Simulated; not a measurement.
# ScRu, PBE: a self-consistent calculation at fixed positions

Program: an electronic-structure code (development build), plane waves with its own PAW datasets. The cell is a known structure type with other elements put in, then strained and with its atoms displaced. It was generated, and needn't be a real material.

## Input

Lengths are in Å, energies in eV and positions fractional. Keys for the starting density, mixing and convergence are left out.

```yaml
crystal:
  lattice:
    - [3.26907, 0.018139, -0.006492]
    - [0.018139, 3.241399, -0.009025]
    - [-0.006492, -0.009025, 3.349267]
  atoms:
    - { symbol: Sc, position: [0.485605, 0.513842, 0.522759] }
    - { symbol: Ru, position: [0.9901, 0.984151, 0.018834] }
kpoints:
  mp_grid: { grid: [6, 6, 5], shift: [0.5, 0.5, 0.0] }
magnetization:
  spin_polarized: false
scf:
  occupations: { method: fermi_dirac }
  lower_state_search: "off"
hamiltonian:
  pseudopotentials: { kind: paw }
  xc: pbe
basis:
  ecutwfc: 420
```

## Result

- Free energy: -8015.3666 eV per cell, -4007.6833 eV per atom (its zero depends on the PAW datasets)
- Energy extrapolated to zero smearing: -8015.3145 eV per cell
- Valence electrons: 27
- k-points at the start of the run: 90
- Spin: not polarised

Electrons near each atom are the smooth valence density's integral over a sphere (radii in Å: Sc 1.40, Ru 1.40). The spheres may overlap, only waves up to 11 Å⁻¹ are summed, and the values aren't ionic charges.

| Atom | Electrons |
|---|---|
| Sc 1 | 9.72 |
| Ru 2 | 15.05 |

Long-wave Fourier components of the smooth valence density, as its integral over the cell times exp(-iG·r), in electrons:

| h k l | d, Å | Re | Im |
|---|---|---|---|
| 0 0 1 | 3.349 | 3.68 | -0.26 |
| 1 0 0 | 3.269 | 3.64 | 0.03 |
| 0 1 0 | 3.241 | 3.58 | 1.63 |
| 1 0 -1 | 2.344 | 12.0 | 2.46 |
| 0 1 -1 | 2.336 | 12.0 | 1.85 |
| 1 0 1 | 2.335 | 12.2 | -0.67 |
| 0 1 1 | 2.323 | 12.0 | -1.25 |
| 1 1 0 | 2.314 | 12.0 | 1.18 |
| 1 -1 0 | 2.289 | 11.8 | 0.58 |
| 1 1 -1 | 1.910 | 1.33 | 0.91 |
| 1 1 1 | 1.898 | 1.50 | 0.75 |
| 1 -1 1 | 1.891 | 1.40 | -0.93 |
| 1 -1 -1 | 1.889 | 1.62 | -0.76 |
| 0 0 2 | 1.675 | 6.83 | -1.80 |

This state isn't known to be the ground state.
